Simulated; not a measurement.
# Zn2Cr4S8, PBE: a self-consistent calculation at fixed positions

Program: an electronic-structure code (development build), plane waves with its own PAW datasets. The cell is a known structure type with other elements put in, at an estimated volume. It was generated, and needn't be a real material.

## Input

Lengths are in Å, energies in eV and positions fractional. Keys for the starting density, mixing and convergence are left out.

```yaml
crystal:
  lattice:
    - [0.0, 4.994677, 4.994677]
    - [4.994677, 0.0, 4.994677]
    - [4.994677, 4.994677, 0.0]
  atoms:
    - { symbol: Zn, position: [0.0, 0.0, 0.0] }
    - { symbol: Zn, position: [0.25, 0.25, 0.25] }
    - { symbol: Cr, position: [0.625, 0.625, 0.625] }
    - { symbol: Cr, position: [0.125, 0.625, 0.625] }
    - { symbol: Cr, position: [0.625, 0.625, 0.125] }
    - { symbol: Cr, position: [0.625, 0.125, 0.625] }
    - { symbol: S, position: [0.3849, 0.3849, 0.3849] }
    - { symbol: S, position: [0.4047, 0.8651, 0.8651] }
    - { symbol: S, position: [0.3849, 0.3849, 0.8453] }
    - { symbol: S, position: [0.8651, 0.4047, 0.8651] }
    - { symbol: S, position: [0.8453, 0.3849, 0.3849] }
    - { symbol: S, position: [0.8651, 0.8651, 0.8651] }
    - { symbol: S, position: [0.3849, 0.8453, 0.3849] }
    - { symbol: S, position: [0.8651, 0.8651, 0.4047] }
kpoints:
  mp_grid: { grid: [3, 3, 3], shift: [0.0, 0.0, 0.0] }
magnetization:
  spin_polarized: false
scf:
  occupations: { method: tetrahedron }
  lower_state_search: "off"
hamiltonian:
  pseudopotentials: { kind: paw }
  xc: pbe
basis:
  ecutwfc: 420
```

## Result

- Free energy: -27371.3499 eV per cell, -1955.0964 eV per atom (its zero depends on the PAW datasets)
- Valence electrons: 128
- k-points at the start of the run: 4
- Spin: not polarised

Electrons near each atom are the smooth valence density's integral over a sphere (radii in Å: Zn 1.40, Cr 1.40, S 1.32). The spheres may overlap, only waves up to 11 Å⁻¹ are summed, and the values aren't ionic charges.

| Atom | Electrons |
|---|---|
| Zn 1 | 11.47 |
| Zn 2 | 11.47 |
| Cr 3 | 13.47 |
| Cr 4 | 13.47 |
| Cr 5 | 13.47 |
| Cr 6 | 13.47 |
| S 7 | 5.43 |
| S 8 | 5.43 |
| S 9 | 5.43 |
| S 10 | 5.43 |
| S 11 | 5.43 |
| S 12 | 5.43 |
| S 13 | 5.43 |
| S 14 | 5.43 |

Long-wave Fourier components of the smooth valence density, as its integral over the cell times exp(-iG·r), in electrons:

| h k l | d, Å | Re | Im |
|---|---|---|---|
| 0 0 1 | 5.767 | -9.28 | 9.28 |
| 0 1 0 | 5.767 | -9.28 | 9.28 |
| 1 0 0 | 5.767 | -9.28 | 9.28 |
| 1 1 1 | 5.767 | -9.28 | -9.28 |
| 1 2 1 | 3.532 | 18.5 | 0.00 |
| 2 1 1 | 3.532 | 18.5 | 0.00 |
| 0 1 -1 | 3.532 | 18.5 | 0.00 |
| 1 0 -1 | 3.532 | 18.5 | 0.00 |
| 1 1 2 | 3.532 | 18.5 | 0.00 |
| 1 -1 0 | 3.532 | 18.5 | 0.00 |
| 1 2 2 | 3.012 | 21.2 | -21.2 |
| 2 1 2 | 3.012 | 21.2 | -21.2 |
| 0 1 2 | 3.012 | 21.2 | 21.2 |
| 0 2 1 | 3.012 | 21.2 | 21.2 |

This state isn't known to be the ground state.
